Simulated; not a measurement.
# VF4, PBE: a self-consistent calculation at fixed positions

Program: an electronic-structure code (development build), plane waves with its own PAW datasets. The cell is a known structure type with other elements put in, then strained and with its atoms displaced. It was generated, and needn't be a real material.

## Input

Lengths are in Å, energies in eV and positions fractional. Keys for the starting density, mixing and convergence are left out.

```yaml
crystal:
  lattice:
    - [0.089826, 3.952586, 0.051526]
    - [4.036112, 0.089826, 0.018936]
    - [2.044126, 1.969933, -4.090441]
  atoms:
    - { symbol: V, position: [0.026331, 0.973407, 0.987874] }
    - { symbol: F, position: [0.480716, 0.064582, 0.00031] }
    - { symbol: F, position: [0.976405, 0.484589, 0.026085] }
    - { symbol: F, position: [0.277655, 0.297012, 0.518552] }
    - { symbol: F, position: [0.815664, 0.760494, 0.410371] }
kpoints:
  mp_grid: { grid: [5, 5, 5], shift: [0.5, 0.0, 0.5] }
magnetization:
  spin_polarized: false
scf:
  occupations: { method: fermi_dirac }
  lower_state_search: "off"
hamiltonian:
  pseudopotentials: { kind: paw }
  xc: pbe
basis:
  ecutwfc: 420
```

## Result

- Free energy: -6147.4479 eV per cell, -1229.4896 eV per atom (its zero depends on the PAW datasets)
- Energy extrapolated to zero smearing: -6147.3670 eV per cell
- Valence electrons: 41
- k-points at the start of the run: 63
- Spin: not polarised

Electrons near each atom are the smooth valence density's integral over a sphere (radii in Å: V 1.40, F 0.96). The spheres may overlap, only waves up to 11 Å⁻¹ are summed, and the values aren't ionic charges.

| Atom | Electrons |
|---|---|
| V 1 | 12.93 |
| F 2 | 6.69 |
| F 3 | 6.68 |
| F 4 | 6.60 |
| F 5 | 6.66 |

Long-wave Fourier components of the smooth valence density, as the integral over the cell of the density times exp(-iG·r), in electrons:

| h k l | d, Å | Re | Im |
|---|---|---|---|
| 0 0 1 | 4.125 | 10.4 | -2.88 |
| 0 1 0 | 3.635 | 7.10 | -1.22 |
| 0 1 1 | 3.611 | 13.5 | 0.49 |
| 1 0 0 | 3.597 | 10.2 | -1.81 |
| 1 0 1 | 3.527 | 11.5 | -1.75 |
| 1 1 1 | 2.887 | 7.13 | -0.82 |
| 1 -1 0 | 2.760 | 7.54 | -6.55 |
| 1 1 0 | 2.393 | -10.6 | 4.48 |
| 1 1 2 | 2.338 | -9.54 | 2.89 |
| 1 -1 -1 | 2.307 | -9.51 | -3.41 |
| 1 0 -1 | 2.284 | 2.61 | 1.28 |
| 1 -1 1 | 2.281 | -11.0 | -4.46 |
| 0 1 -1 | 2.281 | 4.31 | -1.43 |
| 0 1 2 | 2.263 | -0.29 | -0.41 |

This state isn't known to be the ground state.
